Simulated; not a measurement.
# La2Cu8P6, PBE: a self-consistent calculation at fixed positions

Program: an electronic-structure code (development build), plane waves with its own PAW datasets. The cell is disordered. It was generated, and needn't be a real material.

## Input

Lengths are in Å, energies in eV and positions fractional. Keys for the starting density, mixing and convergence are left out.

```yaml
crystal:
  lattice:
    - [5.697305, -1.205775, 0.37242]
    - [0.084175, 6.314405, 0.177699]
    - [-0.203161, -0.572191, 6.921089]
  atoms:
    - { symbol: La, position: [0.708266, 0.720121, 0.325647] }
    - { symbol: La, position: [0.544803, 0.077249, 0.057709] }
    - { symbol: Cu, position: [0.890571, 0.335646, 0.29581] }
    - { symbol: Cu, position: [0.252937, 0.303007, 0.437555] }
    - { symbol: Cu, position: [0.994341, 0.553346, 0.594636] }
    - { symbol: Cu, position: [0.425518, 0.498182, 0.01716] }
    - { symbol: Cu, position: [0.71026, 0.836375, 0.736144] }
    - { symbol: Cu, position: [0.879369, 0.600792, 0.939603] }
    - { symbol: Cu, position: [0.277598, 0.167884, 0.75671] }
    - { symbol: Cu, position: [0.624605, 0.189205, 0.551243] }
    - { symbol: P, position: [0.498078, 0.496251, 0.684254] }
    - { symbol: P, position: [0.894365, 0.199331, 0.779706] }
    - { symbol: P, position: [0.312573, 0.809421, 0.693821] }
    - { symbol: P, position: [0.346425, 0.933904, 0.400709] }
    - { symbol: P, position: [0.032958, 0.964314, 0.551453] }
    - { symbol: P, position: [0.092415, 0.229816, 0.039487] }
kpoints:
  mp_grid: { grid: [3, 3, 3], shift: [0.0, 0.0, 0.0] }
magnetization:
  spin_polarized: false
scf:
  occupations: { method: fermi_dirac }
  lower_state_search: "off"
hamiltonian:
  pseudopotentials: { kind: paw }
  xc: pbe
basis:
  ecutwfc: 420
```

## Result

- Free energy: -70032.4865 eV per cell, -4377.0304 eV per atom (its zero depends on the PAW datasets)
- Energy extrapolated to zero smearing: -70032.3653 eV per cell
- Valence electrons: 204
- k-points at the start of the run: 14
- Spin: not polarised

Electrons near each atom are the smooth valence density's integral over a sphere (radii in Å: La 1.40, Cu 1.40, P 1.39). The spheres may overlap, only waves up to 11 Å⁻¹ are summed, and the values aren't ionic charges.

| Atom | Electrons |
|---|---|
| La 1 | 8.41 |
| La 2 | 8.39 |
| Cu 3 | 18.81 |
| Cu 4 | 18.76 |
| Cu 5 | 18.73 |
| Cu 6 | 18.65 |
| Cu 7 | 19.15 |
| Cu 8 | 18.40 |
| Cu 9 | 19.47 |
| Cu 10 | 19.02 |
| P 11 | 4.86 |
| P 12 | 5.13 |
| P 13 | 5.00 |
| P 14 | 5.19 |
| P 15 | 5.40 |
| P 16 | 4.92 |

Long-wave Fourier components of the smooth valence density, as its integral over the cell times exp(-iG·r), in electrons:

| h k l | d, Å | Re | Im |
|---|---|---|---|
| 0 0 1 | 6.931 | -21.2 | 30.7 |
| 0 1 0 | 6.194 | -26.6 | -29.8 |
| 1 0 0 | 5.722 | 0.67 | 13.3 |
| 0 1 -1 | 4.727 | 4.09 | 8.98 |
| 1 -1 0 | 4.667 | 7.20 | -8.10 |
| 0 1 1 | 4.517 | -29.2 | 38.0 |
| 1 0 1 | 4.507 | -10.8 | -0.87 |
| 1 0 -1 | 4.324 | -11.4 | 6.88 |
| 1 -1 1 | 4.001 | 36.1 | 13.4 |
| 1 1 0 | 3.855 | -55.2 | 7.02 |
| 1 -1 -1 | 3.753 | 5.58 | -15.3 |
| 0 0 2 | 3.466 | 11.9 | -0.02 |
| 1 1 1 | 3.369 | -3.12 | -36.4 |
| 1 1 -1 | 3.369 | 31.4 | 18.6 |

This state isn't known to be the ground state.
